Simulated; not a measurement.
# BiRhRe, r2SCAN: a self-consistent calculation at fixed positions

Program: an electronic-structure code (development build), plane waves with its own PAW datasets. The cell is a known structure type with other elements put in, then strained and with its atoms displaced. It was generated, and needn't be a real material.

## Input

Lengths are in Å, energies in eV and positions fractional. Keys for the starting density, mixing and convergence are left out.

```yaml
crystal:
  lattice:
    - [-0.004157, 3.052463, 3.08505]
    - [3.014582, 0.085031, 2.995862]
    - [3.133814, 3.082507, -0.034201]
  atoms:
    - { symbol: Bi, position: [0.976901, 0.990205, 0.015908] }
    - { symbol: Rh, position: [0.281682, 0.235443, 0.242349] }
    - { symbol: Re, position: [0.497584, 0.499635, 0.508002] }
kpoints:
  mp_grid: { grid: [5, 5, 5], shift: [0.0, 0.5, 0.5] }
magnetization:
  spin_polarized: false
scf:
  occupations: { method: fermi_dirac }
  lower_state_search: "off"
hamiltonian:
  pseudopotentials: { kind: paw }
  xc: r2scan
basis:
  ecutwfc: 500
```

## Result

- Free energy: -29704.2200 eV per cell, -9901.4067 eV per atom (its zero depends on the PAW datasets)
- Energy extrapolated to zero smearing: -29704.1438 eV per cell
- Valence electrons: 47
- k-points at the start of the run: 63
- Spin: not polarised

Electrons near each atom are the smooth valence density's integral over a sphere (radii in Å: Bi 1.40, Rh 1.40, Re 1.40). The spheres may overlap, only waves up to 11 Å⁻¹ are summed, and the values aren't ionic charges.

| Atom | Electrons |
|---|---|
| Bi 1 | 13.15 |
| Rh 2 | 16.80 |
| Re 3 | 13.62 |

Long-wave Fourier components of the smooth valence density, as its integral over the cell times exp(-iG·r), in electrons:

| h k l | d, Å | Re | Im |
|---|---|---|---|
| 0 0 1 | 3.594 | 0.16 | -12.7 |
| 1 0 0 | 3.547 | -2.89 | -10.7 |
| 1 1 1 | 3.542 | 0.28 | 13.4 |
| 0 1 0 | 3.412 | 0.66 | -11.3 |
| 0 1 1 | 3.073 | 5.69 | -2.26 |
| 1 1 0 | 3.055 | 5.44 | 2.97 |
| 1 0 1 | 3.023 | 5.58 | 1.71 |
| 1 0 -1 | 2.212 | 17.9 | -0.29 |
| 1 1 2 | 2.197 | 18.2 | -0.50 |
| 2 1 1 | 2.170 | 17.4 | -0.77 |
| 0 1 -1 | 2.128 | 17.2 | 1.37 |
| 1 2 1 | 2.124 | 17.2 | 0.89 |
| 1 -1 0 | 2.115 | 16.7 | -1.61 |
| 0 1 2 | 1.887 | -1.36 | 5.73 |

This state isn't known to be the ground state.
